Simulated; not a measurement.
# Pb2Ti2O6, r2SCAN +U: a self-consistent calculation at fixed positions

Program: an electronic-structure code (development build), plane waves with its own PAW datasets. The cell matches entry 2107521 of the Crystallography Open Database, at 0.986 times its volume per atom.

## Input

Lengths are in Å, energies in eV and positions fractional. Keys for the starting density, mixing and convergence are left out.

```yaml
crystal:
  lattice:
    - [7.76101596, 0.0, 0.0]
    - [0.0, 3.88050798, 0.0]
    - [0.0, 0.0, 4.13000617]
  atoms:
    - { symbol: Pb, position: [0.0, 0.0, 0.0] }
    - { symbol: Pb, position: [0.5, 0.0, 0.0] }
    - { symbol: Ti, position: [0.25, 0.5, 0.5382] }
    - { symbol: Ti, position: [0.75, 0.5, 0.5382] }
    - { symbol: O, position: [0.25, 0.5, 0.113] }
    - { symbol: O, position: [0.75, 0.5, 0.113] }
    - { symbol: O, position: [0.25, 0.0, 0.615] }
    - { symbol: O, position: [0.75, 0.0, 0.615] }
    - { symbol: O, position: [0.0, 0.5, 0.615] }
    - { symbol: O, position: [0.5, 0.5, 0.615] }
kpoints:
  mp_grid: { grid: [3, 5, 4], shift: [0.0, 0.0, 0.5] }
magnetization:
  spin_polarized: true
scf:
  occupations: { method: fermi_dirac }
hamiltonian:
  pseudopotentials: { kind: paw }
  xc: r2scan
  hubbard:
    projectors: all-electron-ortho-atomic
    sites: [{ species: Ti, l: d, u_eff: 3.74 }]
basis:
  ecutwfc: 500
```

## Result

- Free energy: -32265.4799 eV per cell, -3226.5480 eV per atom (its zero depends on the PAW datasets)
- Energy extrapolated to zero smearing: -32265.4799 eV per cell
- Valence electrons: 88
- k-points at the start of the run: 12
- Spin: collinear, with every site's spin moment under 0.01 μB

Electrons near each atom are the smooth valence density's integral over a sphere (radii in Å: Pb 1.40, Ti 1.40, O 0.95). The spheres may overlap, only waves up to 11 Å⁻¹ are summed, and the values aren't ionic charges.

| Atom | Electrons |
|---|---|
| Pb 1 | 11.84 |
| Pb 2 | 11.84 |
| Ti 3 | 12.01 |
| Ti 4 | 12.01 |
| O 5 | 5.77 |
| O 6 | 5.77 |
| O 7 | 5.78 |
| O 8 | 5.78 |
| O 9 | 5.78 |
| O 10 | 5.78 |

Long-wave Fourier components of the smooth valence density, as its integral over the cell times exp(-iG·r), in electrons:

| h k l | d, Å | Re | Im |
|---|---|---|---|
| 0 0 1 | 4.130 | -5.43 | 11.0 |
| 0 1 0 | 3.881 | -8.54 | 0.00 |
| 2 0 0 | 3.881 | -8.54 | 0.00 |
| 0 1 1 | 2.828 | 20.6 | 2.44 |
| 0 1 -1 | 2.828 | 20.6 | -2.44 |
| 2 0 1 | 2.828 | 20.6 | 2.44 |
| 2 0 -1 | 2.828 | 20.6 | -2.44 |
| 2 1 0 | 2.744 | 18.2 | 0.00 |
| 2 -1 0 | 2.744 | 18.2 | 0.00 |
| 2 1 1 | 2.285 | 16.2 | -11.8 |
| 2 1 -1 | 2.285 | 16.2 | 11.8 |
| 2 -1 1 | 2.285 | 16.2 | -11.8 |
| 2 -1 -1 | 2.285 | 16.2 | 11.8 |
| 0 0 2 | 2.065 | 20.3 | -23.7 |

This state isn't known to be the ground state.
